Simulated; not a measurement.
# CdNi3N, PBE: a self-consistent calculation at fixed positions

Program: an electronic-structure code (development build), plane waves with its own PAW datasets. The cell is strained, with displaced atoms. It was generated, and needn't be a real material.

## Input

Lengths are in Å, energies in eV and positions fractional. Keys for the starting density, mixing and convergence are left out.

```yaml
crystal:
  lattice:
    - [3.809424, 0.034491, -0.078748]
    - [0.034491, 3.742539, -0.004383]
    - [-0.078748, -0.004383, 3.74381]
  atoms:
    - { symbol: Cd, position: [0.978266, 0.947919, 0.999027] }
    - { symbol: Ni, position: [0.016919, 0.48649, 0.40949] }
    - { symbol: Ni, position: [0.554596, 0.996874, 0.4917] }
    - { symbol: Ni, position: [0.461393, 0.506456, 0.987465] }
    - { symbol: "N", position: [0.508024, 0.5182, 0.493274] }
kpoints:
  mp_grid: { grid: [5, 5, 5], shift: [0.0, 0.0, 0.5] }
magnetization:
  spin_polarized: false
scf:
  occupations: { method: fermi_dirac }
  lower_state_search: "off"
hamiltonian:
  pseudopotentials: { kind: paw }
  xc: pbe
basis:
  ecutwfc: 420
```

## Result

- Free energy: -26156.7312 eV per cell, -5231.3462 eV per atom (its zero depends on the PAW datasets)
- Energy extrapolated to zero smearing: -26156.6730 eV per cell
- Valence electrons: 79
- k-points at the start of the run: 63
- Spin: not polarised

Electrons near each atom are the smooth valence density's integral over a sphere (radii in Å: Cd 1.40, Ni 1.38, N 1.02). The spheres may overlap, only waves up to 11 Å⁻¹ are summed, and the values aren't ionic charges.

| Atom | Electrons |
|---|---|
| Cd 1 | 19.21 |
| Ni 2 | 18.41 |
| Ni 3 | 18.49 |
| Ni 4 | 18.47 |
| N 5 | 5.16 |

Long-wave Fourier components of the smooth valence density, as its integral over the cell times exp(-iG·r), in electrons:

| h k l | d, Å | Re | Im |
|---|---|---|---|
| 1 0 0 | 3.806 | -2.30 | 2.14 |
| 0 1 0 | 3.742 | -4.14 | 4.99 |
| 0 0 1 | 3.741 | -1.08 | -7.71 |
| 1 0 -1 | 2.726 | 4.50 | 2.38 |
| 1 1 0 | 2.693 | 1.56 | 12.0 |
| 0 1 -1 | 2.648 | 0.37 | -0.60 |
| 1 -1 0 | 2.645 | 2.73 | 8.43 |
| 0 1 1 | 2.643 | -0.87 | 10.1 |
| 1 0 1 | 2.614 | 3.67 | -11.7 |
| 1 1 -1 | 2.218 | 38.2 | -4.03 |
| 1 -1 -1 | 2.188 | 37.1 | -12.1 |
| 1 1 1 | 2.155 | 37.5 | 10.7 |
| 1 -1 1 | 2.132 | 38.5 | 2.53 |
| 2 0 0 | 1.903 | 36.7 | -1.67 |

This state isn't known to be the ground state.
